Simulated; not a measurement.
# Ho2, PBE: a self-consistent calculation at fixed positions

Program: an electronic-structure code (development build), plane waves with its own PAW datasets. The cell matches entry 9010994 of the Crystallography Open Database, at 0.985 times its volume per atom.

## Input

Lengths are in Å, energies in eV and positions fractional. Keys for the starting density, mixing and convergence are left out.

```yaml
crystal:
  lattice:
    - [1.779745, 3.082607, 0.0]
    - [-1.779745, 3.082607, 0.0]
    - [0.0, 0.0, 5.587842]
  atoms:
    - { symbol: Ho, position: [0.33333, 0.33334, 0.25] }
    - { symbol: Ho, position: [0.66666, 0.66667, 0.75] }
kpoints:
  mp_grid: { grid: [6, 6, 3], shift: [0.0, 0.0, 0.0] }
magnetization:
  spin_polarized: false
scf:
  occupations: { method: fermi_dirac }
  lower_state_search: "off"
hamiltonian:
  pseudopotentials: { kind: paw }
  xc: pbe
basis:
  ecutwfc: 420
```

## Result

- Free energy: -22634.0873 eV per cell, -11317.0437 eV per atom (its zero depends on the PAW datasets)
- Energy extrapolated to zero smearing: -22633.4287 eV per cell
- Valence electrons: 42
- k-points at the start of the run: 14
- Spin: not polarised

Electrons near each atom are the smooth valence density's integral over a sphere (radii in Å: Ho 1.40). The spheres may overlap, only waves up to 11 Å⁻¹ are summed, and the values aren't ionic charges.

| Atom | Electrons |
|---|---|
| Ho 1 | 19.00 |
| Ho 2 | 19.00 |

Long-wave Fourier components of the smooth valence density, as its integral over the cell times exp(-iG·r), in electrons:

| h k l | d, Å | Re | Im |
|---|---|---|---|
| 0 1 0 | 3.083 | -13.8 | 0.00 |
| 1 0 0 | 3.083 | -13.8 | 0.00 |
| 1 1 0 | 3.083 | -13.8 | 0.00 |
| 0 0 2 | 2.794 | -25.8 | 0.00 |
| 0 1 1 | 2.699 | -21.8 | 0.00 |
| 0 1 -1 | 2.699 | 21.8 | 0.00 |
| 1 0 1 | 2.699 | -21.8 | 0.00 |
| 1 0 -1 | 2.699 | 21.8 | 0.00 |
| 1 1 1 | 2.699 | 21.8 | 0.00 |
| 1 1 -1 | 2.699 | -21.8 | 0.00 |
| 0 1 2 | 2.070 | 9.90 | 0.00 |
| 0 1 -2 | 2.070 | 9.90 | 0.00 |
| 1 0 2 | 2.070 | 9.90 | 0.00 |
| 1 0 -2 | 2.070 | 9.90 | 0.00 |

This state isn't known to be the ground state.
